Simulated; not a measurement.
# OsSe, PBE: a self-consistent calculation at fixed positions

Program: an electronic-structure code (development build), plane waves with its own PAW datasets. The cell is a known structure type with other elements put in, then strained and with its atoms displaced. It was generated, and needn't be a real material.

## Input

Lengths are in Å, energies in eV and positions fractional. Keys for the starting density, mixing and convergence are left out.

```yaml
crystal:
  lattice:
    - [-0.077465, 2.818358, 2.678077]
    - [2.60535, -0.063466, 2.664078]
    - [2.616641, 2.81565, -0.074757]
  atoms:
    - { symbol: Os, position: [0.012721, 0.988798, 0.092836] }
    - { symbol: Se, position: [0.425052, 0.540361, 0.543929] }
kpoints:
  mp_grid: { grid: [6, 6, 6], shift: [0.0, 0.0, 0.0] }
magnetization:
  spin_polarized: false
scf:
  occupations: { method: gaussian, width: 0.0108 }
  lower_state_search: "off"
hamiltonian:
  pseudopotentials: { kind: paw }
  xc: pbe
basis:
  ecutwfc: 420
```

## Result

- Free energy: -16851.2531 eV per cell, -8425.6266 eV per atom (its zero depends on the PAW datasets)
- Energy extrapolated to zero smearing: -16851.2530 eV per cell
- Valence electrons: 32
- k-points at the start of the run: 112
- Spin: not polarised

Electrons near each atom are the smooth valence density's integral over a sphere (radii in Å: Os 1.40, Se 1.40). The spheres may overlap, only waves up to 11 Å⁻¹ are summed, and the values aren't ionic charges.

| Atom | Electrons |
|---|---|
| Os 1 | 14.61 |
| Se 2 | 15.10 |

Long-wave Fourier components of the smooth valence density, as its integral over the cell times exp(-iG·r), in electrons:

| h k l | d, Å | Re | Im |
|---|---|---|---|
| 1 0 0 | 3.193 | -0.40 | -5.96 |
| 0 0 1 | 3.187 | -2.76 | -2.30 |
| 0 1 0 | 3.165 | -1.24 | 3.53 |
| 1 1 1 | 3.071 | -3.28 | -4.62 |
| 1 0 1 | 2.848 | 17.0 | -3.33 |
| 1 1 0 | 2.707 | 17.8 | 2.08 |
| 0 1 1 | 2.648 | 15.4 | -8.83 |
| 0 1 -1 | 1.984 | 11.8 | 3.29 |
| 1 -1 0 | 1.963 | 10.6 | 4.28 |
| 2 1 1 | 1.940 | 10.7 | -0.04 |
| 1 0 -1 | 1.925 | 9.66 | 7.36 |
| 1 1 2 | 1.916 | 8.84 | -6.85 |
| 1 2 1 | 1.862 | 10.8 | -4.46 |
| 1 -1 1 | 1.714 | -3.14 | -5.25 |

This state isn't known to be the ground state.
